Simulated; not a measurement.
# Pt4Hg2Se6, a composed functional: a self-consistent calculation at fixed positions

Program: an electronic-structure code (development build), plane waves with its own PAW datasets. The cell is strained, with displaced atoms. It was generated, and needn't be a real material.

## Input

Lengths are in Å, energies in eV and positions fractional. Keys for the starting density, mixing and convergence are left out.

```yaml
crystal:
  lattice:
    - [7.327551, -0.165132, -0.00564]
    - [-0.165132, 7.263627, 0.102826]
    - [-0.004065, 0.074107, 5.238816]
  atoms:
    - { symbol: Pt, position: [0.010128, 0.006211, 0.008611] }
    - { symbol: Pt, position: [0.479317, 0.998935, 0.968196] }
    - { symbol: Pt, position: [0.993583, 0.509742, 0.008688] }
    - { symbol: Pt, position: [0.517869, 0.516286, 0.010018] }
    - { symbol: Hg, position: [0.333319, 0.636752, 0.395072] }
    - { symbol: Hg, position: [0.691443, 0.347238, 0.620427] }
    - { symbol: Se, position: [0.831491, 0.194401, 0.245722] }
    - { symbol: Se, position: [0.815195, 0.656065, 0.234912] }
    - { symbol: Se, position: [0.361736, 0.199148, 0.24439] }
    - { symbol: Se, position: [0.17296, 0.809433, 0.787944] }
    - { symbol: Se, position: [0.658858, 0.836344, 0.729152] }
    - { symbol: Se, position: [0.18325, 0.346117, 0.708363] }
kpoints:
  mp_grid: { grid: [3, 3, 4], shift: [0.0, 0.5, 0.5] }
magnetization:
  spin_polarized: false
scf:
  occupations: { method: gaussian, width: 0.0283 }
  lower_state_search: "off"
hamiltonian:
  pseudopotentials: { kind: paw }
  xc:
    exchange: { pbe: { weight: 1.0, kappa: 0.75, mu: 0.2174 } }
    correlation: lda
basis:
  ecutwfc: 420
```

## Result

- Free energy: -111270.5338 eV per cell, -9272.5445 eV per atom (its zero depends on the PAW datasets)
- Energy extrapolated to zero smearing: -111270.5323 eV per cell
- Valence electrons: 208
- k-points at the start of the run: 18
- Spin: not polarised

Electrons near each atom are the smooth valence density's integral over a sphere (radii in Å: Pt 1.40, Hg 1.40, Se 1.40). The spheres may overlap, only waves up to 11 Å⁻¹ are summed, and the values aren't ionic charges.

| Atom | Electrons |
|---|---|
| Pt 1 | 17.05 |
| Pt 2 | 17.14 |
| Pt 3 | 17.23 |
| Pt 4 | 16.81 |
| Hg 5 | 18.58 |
| Hg 6 | 18.60 |
| Se 7 | 15.12 |
| Se 8 | 15.36 |
| Se 9 | 15.05 |
| Se 10 | 15.16 |
| Se 11 | 15.12 |
| Se 12 | 14.91 |

Long-wave Fourier components of the smooth valence density, as the integral over the cell of the density times exp(-iG·r), in electrons:

| h k l | d, Å | Re | Im |
|---|---|---|---|
| 1 0 0 | 7.322 | -7.05 | 1.54 |
| 0 1 0 | 7.256 | -16.1 | -0.42 |
| 1 -1 0 | 5.274 | -4.80 | -1.07 |
| 0 0 1 | 5.237 | 34.4 | 0.76 |
| 1 1 0 | 5.041 | 6.02 | -3.26 |
| 0 1 1 | 4.305 | 6.07 | 12.7 |
| 1 0 -1 | 4.261 | 4.79 | 1.16 |
| 1 0 1 | 4.258 | 19.1 | -1.93 |
| 0 1 -1 | 4.191 | 25.9 | -0.30 |
| 1 -1 -1 | 3.756 | 12.8 | -5.65 |
| 1 -1 1 | 3.678 | -0.06 | -19.8 |
| 1 1 1 | 3.667 | -13.5 | -8.39 |
| 2 0 0 | 3.661 | -4.50 | 3.77 |
| 0 2 0 | 3.628 | 0.77 | -1.56 |

This state isn't known to be the ground state.
